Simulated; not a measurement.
# Bi2Ag2K4, PBE: a self-consistent calculation at fixed positions

Program: an electronic-structure code (development build), plane waves with its own PAW datasets. The cell is a crystal's, with a point defect. It was generated, and needn't be a real material.

## Input

Lengths are in Å, energies in eV and positions fractional. Keys for the starting density, mixing and convergence are left out.

```yaml
crystal:
  lattice:
    - [5.351025, 4.184361, -0.015558]
    - [5.362919, -4.199348, 0.076675]
    - [-0.036636, 0.06967, -6.474906]
  atoms:
    - { symbol: Bi, position: [0.247666, 0.771119, 0.774461] }
    - { symbol: Ag, position: [0.755123, 0.261047, 0.243343] }
    - { symbol: Bi, position: [0.499069, 0.501127, 0.021339] }
    - { symbol: Ag, position: [0.488582, 0.498925, 0.511877] }
    - { symbol: K, position: [0.676035, 0.964239, 0.743819] }
    - { symbol: K, position: [0.330161, 0.015247, 0.209758] }
    - { symbol: K, position: [0.964827, 0.694806, 0.263378] }
    - { symbol: K, position: [0.004169, 0.32731, 0.761753] }
kpoints:
  mp_grid: { grid: [3, 3, 3], shift: [0.0, 0.0, 0.0] }
magnetization:
  spin_polarized: false
scf:
  occupations: { method: methfessel_paxton, width: 0.0429 }
  lower_state_search: "off"
hamiltonian:
  pseudopotentials: { kind: paw }
  xc: pbe
basis:
  ecutwfc: 420
```

## Result

- Free energy: -46125.9202 eV per cell, -5765.7400 eV per atom (its zero depends on the PAW datasets)
- Energy extrapolated to zero smearing: -46125.9202 eV per cell
- Valence electrons: 104
- k-points at the start of the run: 14
- Spin: not polarised

Electrons near each atom are the smooth valence density's integral over a sphere (radii in Å: Bi 1.40, Ag 1.40, K 1.40). The spheres may overlap, only waves up to 11 Å⁻¹ are summed, and the values aren't ionic charges.

| Atom | Electrons |
|---|---|
| Bi 1 | 13.02 |
| Ag 2 | 18.11 |
| Bi 3 | 12.99 |
| Ag 4 | 18.02 |
| K 5 | 7.83 |
| K 6 | 7.84 |
| K 7 | 7.82 |
| K 8 | 7.83 |

Long-wave Fourier components of the smooth valence density, as the integral over the cell of the density times exp(-iG·r), in electrons:

| h k l | d, Å | Re | Im |
|---|---|---|---|
| 0 1 0 | 6.610 | -20.9 | -3.10 |
| 1 0 0 | 6.593 | -21.5 | 4.67 |
| 0 0 1 | 6.473 | -0.20 | -4.71 |
| 1 1 0 | 5.357 | 41.3 | -2.42 |
| 0 1 -1 | 4.682 | 23.1 | -2.13 |
| 1 0 1 | 4.643 | 21.0 | -1.49 |
| 1 0 -1 | 4.596 | -13.0 | -2.10 |
| 0 1 1 | 4.570 | -10.5 | 2.18 |
| 1 -1 0 | 4.191 | -7.74 | -1.34 |
| 1 1 -1 | 4.150 | -3.71 | 1.56 |
| 1 1 1 | 4.104 | -2.81 | -9.17 |
| 1 -1 1 | 3.554 | -27.9 | 1.79 |
| 1 -1 -1 | 3.484 | 13.0 | -5.47 |
| 0 2 0 | 3.305 | 3.37 | 6.51 |

This state isn't known to be the ground state.
